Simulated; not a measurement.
# N2Nb2Cr2, a composed functional: a self-consistent calculation at fixed positions

Program: an electronic-structure code (development build), plane waves with its own PAW datasets. The cell matches entry 1528599 of the Crystallography Open Database, at 0.962 times its volume per atom.

## Input

Lengths are in Å, energies in eV and positions fractional. Keys for the starting density, mixing and convergence are left out.

```yaml
crystal:
  lattice:
    - [2.99836536, 0.0, 0.0]
    - [0.0, 2.99836536, 0.0]
    - [0.0, 0.0, 7.29697675]
  atoms:
    - { symbol: "N", position: [0.0, 0.5, 0.35] }
    - { symbol: "N", position: [0.5, 0.0, 0.65] }
    - { symbol: Nb, position: [0.0, 0.5, 0.669] }
    - { symbol: Nb, position: [0.5, 0.0, 0.331] }
    - { symbol: Cr, position: [0.0, 0.5, 0.088] }
    - { symbol: Cr, position: [0.5, 0.0, 0.912] }
kpoints:
  mp_grid: { grid: [6, 6, 3], shift: [0.5, 0.5, 0.5] }
magnetization:
  spin_polarized: false
scf:
  occupations: { method: fermi_dirac, width: 0.0171 }
  lower_state_search: "off"
hamiltonian:
  pseudopotentials: { kind: paw }
  xc: { exchange: r2scan, correlation: pbesol }
basis:
  ecutwfc: 500
```

## Result

- Free energy: -16690.8940 eV per cell, -2781.8157 eV per atom (its zero depends on the PAW datasets)
- Energy extrapolated to zero smearing: -16690.8923 eV per cell
- Valence electrons: 64
- k-points at the start of the run: 12
- Spin: not polarised

Electrons near each atom are the smooth valence density's integral over a sphere (radii in Å: N 1.02, Nb 1.40, Cr 1.40). The spheres may overlap, only waves up to 11 Å⁻¹ are summed, and the values aren't ionic charges.

| Atom | Electrons |
|---|---|
| N 1 | 5.28 |
| N 2 | 5.28 |
| Nb 3 | 11.83 |
| Nb 4 | 11.83 |
| Cr 5 | 14.07 |
| Cr 6 | 14.07 |

Long-wave Fourier components of the smooth valence density, as its integral over the cell times exp(-iG·r), in electrons:

| h k l | d, Å | Re | Im |
|---|---|---|---|
| 0 0 1 | 7.297 | 5.50 | 0.00 |
| 0 0 2 | 3.648 | -1.51 | 0.00 |
| 0 1 1 | 2.773 | 0.00 | 3.67 |
| 0 1 -1 | 2.773 | 0.00 | -3.67 |
| 1 0 1 | 2.773 | 0.00 | -3.67 |
| 1 0 -1 | 2.773 | 0.00 | 3.67 |
| 0 0 3 | 2.432 | 14.2 | 0.00 |
| 0 1 2 | 2.317 | 0.00 | 16.7 |
| 0 1 -2 | 2.317 | 0.00 | -16.7 |
| 1 0 2 | 2.317 | 0.00 | -16.7 |
| 1 0 -2 | 2.317 | 0.00 | 16.7 |
| 1 1 0 | 2.120 | -26.8 | 0.00 |
| 1 -1 0 | 2.120 | -26.8 | 0.00 |
| 1 1 1 | 2.036 | -5.01 | 0.00 |

This state isn't known to be the ground state.
